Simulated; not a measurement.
# Pb2Bi2Cl2O4, a composed functional: a self-consistent calculation at fixed positions

Program: an electronic-structure code (development build), plane waves with its own PAW datasets. The cell is a slab in vacuum. It was generated, and needn't be a real material.

## Input

Lengths are in Å, energies in eV and positions fractional. Keys for the starting density, mixing and convergence are left out.

```yaml
crystal:
  lattice:
    - [6.548112, 0.0, 0.0]
    - [0.012364, -5.682163, 0.0]
    - [0.0, 0.0, 15.837441]
  atoms:
    - { symbol: Pb, position: [0.693665, 0.751636, 0.067388] }
    - { symbol: Pb, position: [0.126583, 0.230477, 0.139206] }
    - { symbol: Bi, position: [0.923533, 0.777836, 0.279743] }
    - { symbol: Bi, position: [0.634938, 0.27456, 0.227662] }
    - { symbol: Cl, position: [0.354142, 0.782868, 0.180508] }
    - { symbol: Cl, position: [0.496744, 0.207126, 0.021669] }
    - { symbol: O, position: [0.837762, 0.050962, 0.170339] }
    - { symbol: O, position: [0.962276, 0.512421, 0.02684] }
    - { symbol: O, position: [0.987422, 0.993404, 0.024818] }
    - { symbol: O, position: [0.873696, 0.515799, 0.183059] }
kpoints:
  mp_grid: { grid: [3, 3, 1], shift: [0.0, 0.0, 0.0] }
magnetization:
  spin_polarized: false
scf:
  occupations: { method: fermi_dirac }
  lower_state_search: "off"
hamiltonian:
  pseudopotentials: { kind: paw }
  xc: { exchange: { pbe: 0.27, b88: 0.73 }, correlation: lyp }
basis:
  ecutwfc: 420
```

## Result

- Free energy: -53108.9417 eV per cell, -5310.8942 eV per atom (its zero depends on the PAW datasets)
- Energy extrapolated to zero smearing: -53108.8183 eV per cell
- Valence electrons: 96
- k-points at the start of the run: 5
- Spin: not polarised

Electrons near each atom are the smooth valence density's integral over a sphere (radii in Å: Pb 1.40, Bi 1.40, Cl 1.28, O 0.95). The spheres may overlap, only waves up to 11 Å⁻¹ are summed, and the values aren't ionic charges.

| Atom | Electrons |
|---|---|
| Pb 1 | 11.83 |
| Pb 2 | 11.91 |
| Bi 3 | 12.71 |
| Bi 4 | 12.81 |
| Cl 5 | 6.17 |
| Cl 6 | 6.11 |
| O 7 | 5.68 |
| O 8 | 5.31 |
| O 9 | 5.31 |
| O 10 | 5.63 |

Long-wave Fourier components of the smooth valence density, as the integral over the cell of the density times exp(-iG·r), in electrons:

| h k l | d, Å | Re | Im |
|---|---|---|---|
| 0 0 1 | 15.837 | 47.4 | -64.1 |
| 0 0 2 | 7.919 | -13.0 | -39.8 |
| 1 0 0 | 6.548 | 15.4 | 23.6 |
| 1 0 1 | 6.051 | 21.8 | -2.76 |
| 1 0 -1 | 6.051 | -11.6 | 19.2 |
| 0 1 0 | 5.682 | 4.28 | -0.46 |
| 0 1 1 | 5.348 | 2.11 | -6.01 |
| 0 1 -1 | 5.348 | 3.11 | -1.81 |
| 0 0 3 | 5.279 | -6.03 | 0.99 |
| 1 0 2 | 5.046 | 1.33 | -9.27 |
| 1 0 -2 | 5.046 | -7.19 | -2.53 |
| 0 1 2 | 4.617 | -6.30 | 0.25 |
| 0 1 -2 | 4.617 | 8.69 | 3.25 |
| 1 1 0 | 4.296 | -7.80 | 5.48 |

This state isn't known to be the ground state.
